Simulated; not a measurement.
# Rb2Ga13B, BLYP: a self-consistent calculation at fixed positions

Program: an electronic-structure code (development build), plane waves with its own PAW datasets. The cell is a crystal's, with a point defect. It was generated, and needn't be a real material.

## Input

Lengths are in Å, energies in eV and positions fractional. Keys for the starting density, mixing and convergence are left out.

```yaml
crystal:
  lattice:
    - [6.695035, 0.00026, 0.000724]
    - [-3.347293, 5.797876, 5.9e-05]
    - [-3.346398, 1.933236, 9.65523]
  atoms:
    - { symbol: Rb, position: [0.207255, 0.845749, 0.56123] }
    - { symbol: Rb, position: [0.807531, 0.18542, 0.385451] }
    - { symbol: Ga, position: [0.120181, 0.792507, 0.944382] }
    - { symbol: Ga, position: [0.19854, 0.467155, 0.914819] }
    - { symbol: Ga, position: [0.575583, 0.858282, 0.943017] }
    - { symbol: Ga, position: [0.809785, 0.12898, 0.07614] }
    - { symbol: Ga, position: [0.39971, 0.201518, 0.046435] }
    - { symbol: B, position: [0.816214, 0.571486, 0.065794] }
    - { symbol: Ga, position: [0.426949, 0.528119, 0.390541] }
    - { symbol: Ga, position: [0.561598, 0.40442, 0.634331] }
    - { symbol: Ga, position: [0.25437, 0.775566, 0.226822] }
    - { symbol: Ga, position: [0.129444, 0.20215, 0.215798] }
    - { symbol: Ga, position: [0.780602, 0.70149, 0.278653] }
    - { symbol: Ga, position: [0.704232, 0.185986, 0.745764] }
    - { symbol: Ga, position: [0.198001, 0.216864, 0.716702] }
    - { symbol: Ga, position: [0.760357, 0.753508, 0.741673] }
kpoints:
  mp_grid: { grid: [3, 3, 2], shift: [0.5, 0.5, 0.0] }
magnetization:
  spin_polarized: false
scf:
  occupations: { method: cold, width: 0.0964 }
  lower_state_search: "off"
hamiltonian:
  pseudopotentials: { kind: paw }
  xc: blyp
basis:
  ecutwfc: 420
```

## Result

- Free energy: -56017.2721 eV per cell, -3501.0795 eV per atom (its zero depends on the PAW datasets)
- Energy extrapolated to zero smearing: -56017.2698 eV per cell
- Valence electrons: 190
- k-points at the start of the run: 10
- Spin: not polarised

Electrons near each atom are the smooth valence density's integral over a sphere (radii in Å: Rb 1.40, Ga 1.40, B 1.15). The spheres may overlap, only waves up to 11 Å⁻¹ are summed, and the values aren't ionic charges.

| Atom | Electrons |
|---|---|
| Rb 1 | 7.47 |
| Rb 2 | 7.50 |
| Ga 3 | 12.06 |
| Ga 4 | 11.96 |
| Ga 5 | 12.14 |
| Ga 6 | 12.38 |
| Ga 7 | 11.90 |
| B 8 | 2.23 |
| Ga 9 | 12.10 |
| Ga 10 | 12.63 |
| Ga 11 | 11.92 |
| Ga 12 | 12.18 |
| Ga 13 | 11.82 |
| Ga 14 | 12.38 |
| Ga 15 | 11.87 |
| Ga 16 | 11.88 |

Long-wave Fourier components of the smooth valence density, as its integral over the cell times exp(-iG·r), in electrons:

| h k l | d, Å | Re | Im |
|---|---|---|---|
| 0 0 1 | 9.655 | 26.7 | 3.94 |
| 1 0 0 | 5.686 | -8.10 | -5.31 |
| 0 1 0 | 5.685 | 2.90 | -4.83 |
| 1 -1 -1 | 5.685 | -23.6 | 10.7 |
| 0 1 1 | 5.383 | 27.6 | 0.60 |
| 1 -1 0 | 5.383 | 16.6 | 6.59 |
| 1 0 -1 | 5.382 | 19.0 | 0.73 |
| 0 0 2 | 4.828 | -17.9 | -1.06 |
| 1 0 1 | 4.527 | -0.76 | -17.0 |
| 0 1 -1 | 4.526 | 9.36 | 2.17 |
| 1 -1 -2 | 4.526 | 2.75 | 6.51 |
| 0 1 2 | 4.098 | -27.2 | -11.9 |
| 1 -1 1 | 4.098 | -9.94 | 11.0 |
| 1 0 -2 | 4.098 | -15.7 | -14.1 |

This state isn't known to be the ground state.
